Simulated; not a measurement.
# KFe2Se2, PBE: a self-consistent calculation at fixed positions

Program: an electronic-structure code (development build), plane waves with its own PAW datasets. The cell is a known structure type with other elements put in, then strained and with its atoms displaced. It was generated, and needn't be a real material.

## Input

Lengths are in Å, energies in eV and positions fractional. Keys for the starting density, mixing and convergence are left out.

```yaml
crystal:
  lattice:
    - [-0.129568, 4.092632, 0.094176]
    - [3.81029, -0.129568, -0.009859]
    - [1.857275, 1.819964, -6.903049]
  atoms:
    - { symbol: K, position: [0.98346, 0.019878, 0.997222] }
    - { symbol: Fe, position: [0.819622, 0.189016, 0.484198] }
    - { symbol: Fe, position: [0.275408, 0.702973, 0.494849] }
    - { symbol: Se, position: [0.345683, 0.377477, 0.23997] }
    - { symbol: Se, position: [0.635475, 0.65806, 0.70229] }
kpoints:
  mp_grid: { grid: [5, 5, 3], shift: [0.5, 0.5, 0.5] }
magnetization:
  spin_polarized: false
scf:
  occupations: { method: fermi_dirac }
  lower_state_search: "off"
hamiltonian:
  pseudopotentials: { kind: paw }
  xc: pbe
basis:
  ecutwfc: 420
```

## Result

- Free energy: -21437.3729 eV per cell, -4287.4746 eV per atom (its zero depends on the PAW datasets)
- Energy extrapolated to zero smearing: -21437.2375 eV per cell
- Valence electrons: 73
- k-points at the start of the run: 38
- Spin: not polarised

Electrons near each atom are the smooth valence density's integral over a sphere (radii in Å: K 1.40, Fe 1.40, Se 1.40). The spheres may overlap, only waves up to 11 Å⁻¹ are summed, and the values aren't ionic charges.

| Atom | Electrons |
|---|---|
| K 1 | 7.86 |
| Fe 2 | 15.65 |
| Fe 3 | 15.54 |
| Se 4 | 15.04 |
| Se 5 | 15.20 |

Long-wave Fourier components of the smooth valence density, as its integral over the cell times exp(-iG·r), in electrons:

| h k l | d, Å | Re | Im |
|---|---|---|---|
| 0 0 1 | 6.940 | -25.4 | -2.47 |
| 1 0 0 | 3.966 | -5.84 | -1.34 |
| 1 0 1 | 3.869 | -13.9 | -2.84 |
| 0 1 1 | 3.671 | -12.7 | -2.58 |
| 0 1 0 | 3.666 | -8.47 | 1.33 |
| 0 0 2 | 3.470 | 8.42 | -4.83 |
| 1 0 -1 | 3.134 | 20.4 | -0.46 |
| 1 0 2 | 2.994 | 22.0 | 7.35 |
| 0 1 2 | 2.942 | 23.7 | 4.93 |
| 0 1 -1 | 2.934 | 21.8 | -5.98 |
| 1 -1 0 | 2.879 | 8.02 | 17.8 |
| 1 1 1 | 2.697 | 3.27 | 0.31 |
| 1 -1 -1 | 2.692 | 17.4 | -12.6 |
| 1 -1 1 | 2.627 | 20.1 | -10.8 |

This state isn't known to be the ground state.
